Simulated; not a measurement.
# KSe2Yb, PBE: a self-consistent calculation at fixed positions

Program: an electronic-structure code (development build), plane waves with its own PAW datasets. The cell is a crystal's, with a point defect. It was generated, and needn't be a real material.

## Input

Lengths are in Å, energies in eV and positions fractional. Keys for the starting density, mixing and convergence are left out.

```yaml
crystal:
  lattice:
    - [2.002769, 3.471858, 1.0e-05]
    - [-2.006006, 3.473727, 0.000881]
    - [-2.006529, 1.159476, 7.381281]
  atoms:
    - { symbol: K, position: [0.483071, 0.004828, 0.483466] }
    - { symbol: Se, position: [0.998228, 0.994339, 0.003674] }
    - { symbol: Se, position: [0.271573, 0.462328, 0.788218] }
    - { symbol: Yb, position: [0.722388, 0.517464, 0.202227] }
kpoints:
  mp_grid: { grid: [5, 5, 3], shift: [0.5, 0.5, 0.0] }
magnetization:
  spin_polarized: false
scf:
  occupations: { method: gaussian, width: 0.1786 }
  lower_state_search: "off"
hamiltonian:
  pseudopotentials: { kind: paw }
  xc: pbe
basis:
  ecutwfc: 420
```

## Result

- Free energy: -26270.4788 eV per cell, -6567.6197 eV per atom (its zero depends on the PAW datasets)
- Energy extrapolated to zero smearing: -26270.4266 eV per cell
- Valence electrons: 65
- k-points at the start of the run: 38
- Spin: not polarised

Electrons near each atom are the smooth valence density's integral over a sphere (radii in Å: K 1.40, Se 1.40, Yb 1.40). The spheres may overlap, only waves up to 11 Å⁻¹ are summed, and the values aren't ionic charges.

| Atom | Electrons |
|---|---|
| K 1 | 7.95 |
| Se 2 | 15.08 |
| Se 3 | 14.87 |
| Yb 4 | 22.22 |

Long-wave Fourier components of the smooth valence density, as the integral over the cell of the density times exp(-iG·r), in electrons:

| h k l | d, Å | Re | Im |
|---|---|---|---|
| 0 0 1 | 7.381 | 17.1 | -7.76 |
| 0 0 2 | 3.690 | -8.15 | -4.37 |
| 0 1 1 | 3.432 | 2.88 | 5.19 |
| 1 1 0 | 3.431 | 6.17 | -5.69 |
| 1 0 0 | 3.429 | 1.62 | 5.14 |
| 1 1 1 | 3.314 | -10.7 | -3.48 |
| 0 1 0 | 3.314 | -11.5 | -0.42 |
| 1 0 -1 | 3.312 | -11.7 | 1.56 |
| 0 1 2 | 2.943 | 40.4 | 5.79 |
| 1 1 -1 | 2.942 | 41.6 | 0.43 |
| 1 0 1 | 2.940 | 40.0 | 4.32 |
| 1 1 2 | 2.733 | -7.57 | 1.44 |
| 0 1 -1 | 2.732 | -5.25 | -3.93 |
| 1 0 -2 | 2.732 | -4.27 | -3.47 |

This state isn't known to be the ground state.
